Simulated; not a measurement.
# CePb3, a composed functional: a self-consistent calculation at fixed positions

Program: an electronic-structure code (development build), plane waves with its own PAW datasets. The cell is strained, with displaced atoms. It was generated, and needn't be a real material.

## Input

Lengths are in Å, energies in eV and positions fractional. Keys for the starting density, mixing and convergence are left out.

```yaml
crystal:
  lattice:
    - [5.00378, -0.079372, -0.062229]
    - [-0.079372, 4.927718, -0.027131]
    - [-0.062229, -0.027131, 4.843418]
  atoms:
    - { symbol: Ce, position: [0.987997, 0.028957, 0.973789] }
    - { symbol: Pb, position: [0.993347, 0.528348, 0.506681] }
    - { symbol: Pb, position: [0.506385, 0.956435, 0.50804] }
    - { symbol: Pb, position: [0.479902, 0.418894, 0.970741] }
kpoints:
  mp_grid: { grid: [4, 4, 4], shift: [0.5, 0.0, 0.0] }
magnetization:
  spin_polarized: false
scf:
  occupations: { method: fermi_dirac }
  lower_state_search: "off"
hamiltonian:
  pseudopotentials: { kind: paw }
  xc: { exchange: pbe, correlation: lyp }
basis:
  ecutwfc: 420
```

## Result

- Free energy: -42243.2469 eV per cell, -10560.8117 eV per atom (its zero depends on the PAW datasets)
- Energy extrapolated to zero smearing: -42243.1244 eV per cell
- Valence electrons: 54
- k-points at the start of the run: 32
- Spin: not polarised

Electrons near each atom are the smooth valence density's integral over a sphere (radii in Å: Ce 1.40, Pb 1.40). The spheres may overlap, only waves up to 11 Å⁻¹ are summed, and the values aren't ionic charges.

| Atom | Electrons |
|---|---|
| Ce 1 | 9.37 |
| Pb 2 | 12.10 |
| Pb 3 | 12.11 |
| Pb 4 | 12.12 |

Long-wave Fourier components of the smooth valence density, as its integral over the cell times exp(-iG·r), in electrons:

| h k l | d, Å | Re | Im |
|---|---|---|---|
| 1 0 0 | 5.001 | -2.63 | 0.14 |
| 0 1 0 | 4.926 | -1.71 | -1.93 |
| 0 0 1 | 4.842 | -2.99 | 4.27 |
| 1 -1 0 | 3.567 | -3.16 | -0.96 |
| 1 0 -1 | 3.524 | -2.93 | -0.69 |
| 0 1 -1 | 3.473 | -2.51 | -8.66 |
| 1 1 0 | 3.454 | -4.41 | 3.63 |
| 1 0 1 | 3.435 | -2.80 | -2.02 |
| 0 1 1 | 3.433 | -1.03 | -9.30 |
| 1 -1 -1 | 2.885 | 24.2 | -3.47 |
| 1 -1 1 | 2.859 | 24.4 | -0.92 |
| 1 1 -1 | 2.847 | 24.2 | 3.25 |
| 1 1 1 | 2.778 | 22.1 | 5.26 |
| 2 0 0 | 2.500 | 20.9 | 2.00 |

This state isn't known to be the ground state.
